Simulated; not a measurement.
# YbS, a composed functional: a self-consistent calculation at fixed positions

Program: an electronic-structure code (development build), plane waves with its own PAW datasets. The cell is a known structure type with other elements put in, at an estimated volume. It was generated, and needn't be a real material.

## Input

Lengths are in Å, energies in eV and positions fractional. Keys for the starting density, mixing and convergence are left out.

```yaml
crystal:
  lattice:
    - [0.0, 2.794247, 2.794247]
    - [2.794247, 0.0, 2.794247]
    - [2.794247, 2.794247, 0.0]
  atoms:
    - { symbol: Yb, position: [0.0, 0.0, 0.0], spin: 1.0 }
    - { symbol: S, position: [0.5, 0.5, 0.5] }
kpoints:
  mp_grid: { grid: [3, 3, 3], shift: [0, 0, 0] }
magnetization:
  spin_polarized: true
scf:
  occupations: { method: fermi_dirac }
hamiltonian:
  pseudopotentials: { kind: paw }
  xc:
    exchange: pbe
    correlation: pbe
    exx: { coeff: 0.14, omega: 0.292 }
basis:
  ecutwfc: 420
```

## Result

The hybrid ran on the mesh above. Its free energy and density were then corrected to a 6×6×6 mesh, by adding the change that a PBE run showed between the two meshes.

- Free energy: -14700.9561 eV per cell, -7350.4780 eV per atom (its zero depends on the PAW datasets)
- Valence electrons: 30
- k-points at the start of the run: 4
- Spin: collinear, with every site's spin moment under 0.01 μB

Electrons near each atom are the smooth valence density's integral over a sphere (radii in Å: Yb 1.40, S 1.32). The spheres may overlap, only waves up to 11 Å⁻¹ are summed, and the values aren't ionic charges.

| Atom | Electrons |
|---|---|
| Yb 1 | 22.15 |
| S 2 | 5.48 |

Long-wave Fourier components of the smooth valence density, as its integral over the cell times exp(-iG·r), in electrons:

| h k l | d, Å | Re | Im |
|---|---|---|---|
| 0 1 0 | 3.227 | 14.2 | 0.00 |
| 1 0 0 | 3.227 | 14.2 | 0.00 |
| 0 0 1 | 3.227 | 14.2 | 0.00 |
| 1 1 1 | 3.227 | 14.2 | 0.00 |
| 0 1 1 | 2.794 | 18.2 | 0.00 |
| 1 0 1 | 2.794 | 18.2 | 0.00 |
| 1 1 0 | 2.794 | 18.2 | 0.00 |
| 1 -1 0 | 1.976 | 12.6 | 0.00 |
| 0 1 -1 | 1.976 | 12.6 | 0.00 |
| 1 0 -1 | 1.976 | 12.6 | 0.00 |
| 1 2 1 | 1.976 | 12.6 | 0.00 |
| 2 1 1 | 1.976 | 12.6 | 0.00 |
| 1 1 2 | 1.976 | 12.6 | 0.00 |
| 0 2 1 | 1.685 | 9.52 | 0.00 |

This state isn't known to be the ground state.
